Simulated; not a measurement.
# Cr2S2, PBEsol: a self-consistent calculation at fixed positions

Program: an electronic-structure code (development build), plane waves with its own PAW datasets. The cell is a known structure type with other elements put in, then strained and with its atoms displaced. It was generated, and needn't be a real material.

## Input

Lengths are in Å, energies in eV and positions fractional. Keys for the starting density, mixing and convergence are left out.

```yaml
crystal:
  lattice:
    - [3.5791, 0.00174, 0.001265]
    - [-1.788043, 3.077531, -0.023409]
    - [0.002066, -0.04297, 5.800324]
  atoms:
    - { symbol: Cr, position: [0.959535, 0.856634, 0.944567], spin: 3, spin_axis: [0.95808, -0.25568, -0.12926] }
    - { symbol: Cr, position: [0.81553, 0.853479, 0.446367], spin: 3, spin_axis: [0.93142, -0.35285, -0.08915] }
    - { symbol: S, position: [0.299042, 0.621659, 0.280509] }
    - { symbol: S, position: [0.709715, 0.367341, 0.715282] }
kpoints:
  mp_grid: { grid: [6, 6, 3], shift: [0.5, 0.5, 0.0] }
magnetization:
  noncollinear: true
  spin_orbit: false
scf:
  occupations: { method: fermi_dirac }
hamiltonian:
  pseudopotentials: { kind: paw }
  xc: pbesol
basis:
  ecutwfc: 420
```

## Result

- Free energy: -8467.3095 eV per cell, -2116.8274 eV per atom (its zero depends on the PAW datasets)
- Energy extrapolated to zero smearing: -8467.2525 eV per cell
- Valence electrons: 40
- k-points at the start of the run: 54
- Spin: spinor wavefunctions
- Total spin moment of the cell: about (1.2, 0.3, -0.4) μB

Electrons near each atom are the smooth valence density's integral over a sphere (radii in Å: Cr 1.40, S 1.32). The spheres may overlap, only waves up to 11 Å⁻¹ are summed, and the values aren't ionic charges. The spin moments are the program's own, under a smooth weight round each atom that overlaps its neighbours', so an atom can show some of a neighbour's spin and they needn't add up to the total.

| Atom | Electrons | Spin moment (x, y, z), μB |
|---|---|---|
| Cr 1 | 13.43 | 2.56, 0.64, -0.81 |
| Cr 2 | 14.13 | -1.58, -0.40, 0.50 |
| S 3 | 5.90 | -0.12, -0.03, 0.04 |
| S 4 | 5.74 | 0.07, 0.02, -0.02 |

Long-wave Fourier components of the smooth valence density, as the integral over the cell of the density times exp(-iG·r), in electrons:

| h k l | d, Å | Re | Im |
|---|---|---|---|
| 0 0 1 | 5.800 | -2.04 | 0.11 |
| 1 0 0 | 3.095 | 11.5 | 11.3 |
| 1 -1 0 | 3.093 | 14.2 | -3.36 |
| 0 1 0 | 3.078 | 7.79 | 15.1 |
| 0 0 2 | 2.900 | 9.61 | 11.6 |
| 1 0 -1 | 2.739 | 7.20 | -7.57 |
| 1 -1 1 | 2.738 | 5.22 | -7.66 |
| 0 1 -1 | 2.736 | -2.29 | -0.22 |
| 1 0 1 | 2.723 | 2.86 | -3.64 |
| 1 -1 -1 | 2.720 | -7.30 | -6.32 |
| 0 1 1 | 2.702 | 3.63 | 0.02 |
| 0 1 -2 | 2.127 | 15.8 | 3.22 |
| 1 -1 2 | 2.124 | 11.6 | 5.98 |
| 1 0 -2 | 2.124 | 12.4 | 0.30 |

This state isn't known to be the ground state.
